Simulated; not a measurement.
# K2Se4Nb2, PBE: a self-consistent calculation at fixed positions

Program: an electronic-structure code (development build), plane waves with its own PAW datasets. The cell matches entry 1538427 of the Crystallography Open Database, at 1.040 times its volume per atom.

## Input

Lengths are in Å, energies in eV and positions fractional. Keys for the starting density, mixing and convergence are left out.

```yaml
crystal:
  lattice:
    - [3.526106, 0.0, 0.0]
    - [-1.763053, 3.053699, 0.0]
    - [0.0, 0.0, 17.26576]
  atoms:
    - { symbol: K, position: [0.0, 0.0, 0.0] }
    - { symbol: K, position: [0.0, 0.0, 0.5] }
    - { symbol: Se, position: [0.3333, 0.6667, 0.152] }
    - { symbol: Se, position: [0.6666, 0.3333, 0.652] }
    - { symbol: Se, position: [0.3333, 0.6667, 0.348] }
    - { symbol: Se, position: [0.6667, 0.3334, 0.848] }
    - { symbol: Nb, position: [0.0, 0.0, 0.25] }
    - { symbol: Nb, position: [0.0, 0.0, 0.75] }
kpoints:
  mp_grid: { grid: [6, 6, 1], shift: [0.0, 0.0, 0.5] }
magnetization:
  spin_polarized: false
scf:
  occupations: { method: gaussian, width: 0.1556 }
  lower_state_search: "off"
hamiltonian:
  pseudopotentials: { kind: paw }
  xc: pbe
basis:
  ecutwfc: 420
```

## Result

- Free energy: -34064.2282 eV per cell, -4258.0285 eV per atom (its zero depends on the PAW datasets)
- Energy extrapolated to zero smearing: -34064.2282 eV per cell
- Valence electrons: 108
- k-points at the start of the run: 13
- Spin: not polarised

Electrons near each atom are the smooth valence density's integral over a sphere (radii in Å: K 1.40, Se 1.40, Nb 1.40). The spheres may overlap, only waves up to 11 Å⁻¹ are summed, and the values aren't ionic charges.

| Atom | Electrons |
|---|---|
| K 1 | 7.89 |
| K 2 | 7.89 |
| Se 3 | 15.16 |
| Se 4 | 15.16 |
| Se 5 | 15.16 |
| Se 6 | 15.16 |
| Nb 7 | 11.30 |
| Nb 8 | 11.30 |

Long-wave Fourier components of the smooth valence density, as its integral over the cell times exp(-iG·r), in electrons:

| h k l | d, Å | Re | Im |
|---|---|---|---|
| 0 0 2 | 8.633 | -27.8 | 0.00 |
| 0 0 4 | 4.316 | -9.83 | 0.00 |
| 1 0 0 | 3.054 | 1.98 | 0.00 |
| 0 1 0 | 3.054 | 1.98 | 0.00 |
| 1 -1 0 | 3.054 | 1.98 | -0.01 |
| 1 0 1 | 3.007 | -30.8 | 0.00 |
| 1 0 -1 | 3.007 | 30.8 | 0.01 |
| 0 1 1 | 3.007 | 30.8 | 0.00 |
| 0 1 -1 | 3.007 | -30.8 | 0.01 |
| 1 -1 1 | 3.007 | 30.8 | 0.01 |
| 1 -1 -1 | 3.007 | -30.8 | -0.01 |
| 1 0 2 | 2.879 | 3.93 | 0.01 |
| 1 0 -2 | 2.879 | 3.94 | 0.00 |
| 0 1 2 | 2.879 | 3.93 | -0.01 |

This state isn't known to be the ground state.
